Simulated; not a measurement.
# Pt2Gd6Fe, r2SCAN +U: a self-consistent calculation at fixed positions

Program: an electronic-structure code (development build), plane waves with its own PAW datasets. The cell is a known structure type with other elements put in, at an estimated volume. It was generated, and needn't be a real material.

## Input

Lengths are in Å, energies in eV and positions fractional. Keys for the starting density, mixing and convergence are left out.

```yaml
crystal:
  lattice:
    - [7.94394979, 0.0, 0.0]
    - [-3.97197539, 6.87966713, 0.0]
    - [0.0, 0.0, 4.02988006]
  atoms:
    - { symbol: Pt, position: [0.3333, 0.6667, 0.5] }
    - { symbol: Pt, position: [0.6667, 0.3333, 0.5] }
    - { symbol: Gd, position: [0.23821, 0.0, 0.5] }
    - { symbol: Gd, position: [0.76179, 0.76179, 0.5] }
    - { symbol: Gd, position: [0.0, 0.23821, 0.5] }
    - { symbol: Gd, position: [0.59836, 0.0, 0.0] }
    - { symbol: Gd, position: [0.40164, 0.40164, 0.0] }
    - { symbol: Gd, position: [0.0, 0.59836, 0.0] }
    - { symbol: Fe, position: [0.0, 0.0, 0.0] }
kpoints:
  mp_grid: { grid: [3, 3, 5], shift: [0.0, 0.0, 0.0] }
magnetization:
  spin_polarized: false
scf:
  occupations: { method: methfessel_paxton, width: 0.1539 }
hamiltonian:
  pseudopotentials: { kind: paw }
  xc: r2scan
  hubbard:
    projectors: all-electron-ortho-atomic
    sites:
      - { species: Fe, l: d, u_eff: 6.09 }
      - { species: Gd, l: f, u_eff: 3.61 }
basis:
  ecutwfc: 500
```

## Result

- Free energy: -85583.5759 eV per cell, -9509.2862 eV per atom (its zero depends on the PAW datasets)
- Energy extrapolated to zero smearing: -85583.5751 eV per cell
- Valence electrons: 160
- k-points at the start of the run: 23 (the crystal's symmetry wasn't imposed)
- Spin: not polarised

Electrons near each atom are the smooth valence density's integral over a sphere (radii in Å: Pt 1.40, Gd 1.40, Fe 1.40). The spheres may overlap, only waves up to 11 Å⁻¹ are summed, and the values aren't ionic charges.

| Atom | Electrons |
|---|---|
| Pt 1 | 17.00 |
| Pt 2 | 17.00 |
| Gd 3 | 16.09 |
| Gd 4 | 16.09 |
| Gd 5 | 16.09 |
| Gd 6 | 15.94 |
| Gd 7 | 15.94 |
| Gd 8 | 15.94 |
| Fe 9 | 15.86 |

Eigenvalues of the Hubbard occupation matrices (for one spin):

- Gd 3 4f: 0.00 0.00 0.00 0.94 0.97 0.97 0.98
- Gd 4 4f: 0.00 0.00 0.00 0.94 0.97 0.97 0.98
- Gd 5 4f: 0.00 0.00 0.00 0.94 0.97 0.97 0.98
- Gd 6 4f: 0.00 0.00 0.00 0.96 0.97 0.98 0.98
- Gd 7 4f: 0.00 0.00 0.00 0.96 0.97 0.98 0.98
- Gd 8 4f: 0.00 0.00 0.00 0.96 0.97 0.98 0.98
- Fe 9 3d: 0.10 0.80 0.80 0.91 0.91

Long-wave Fourier components of the smooth valence density, as its integral over the cell times exp(-iG·r), in electrons:

| h k l | d, Å | Re | Im |
|---|---|---|---|
| 0 1 0 | 6.880 | 6.93 | 0.00 |
| 1 -1 0 | 6.880 | 6.91 | 0.00 |
| 1 0 0 | 6.880 | 6.93 | 0.00 |
| 0 0 1 | 4.030 | -13.8 | 0.00 |
| 1 -2 0 | 3.972 | 12.6 | 3.28 |
| 1 1 0 | 3.972 | 12.6 | 3.28 |
| 2 -1 0 | 3.972 | 12.6 | -3.28 |
| 0 1 1 | 3.477 | 3.81 | 0.00 |
| 0 1 -1 | 3.477 | 3.81 | 0.00 |
| 1 -1 1 | 3.477 | 3.82 | 0.00 |
| 1 -1 -1 | 3.477 | 3.82 | 0.00 |
| 1 0 1 | 3.477 | 3.81 | 0.00 |
| 1 0 -1 | 3.477 | 3.81 | 0.00 |
| 0 2 0 | 3.440 | 8.13 | 0.00 |

A later search on this cell and these settings reached a state 42 meV per atom lower, so the state above isn't the ground state.
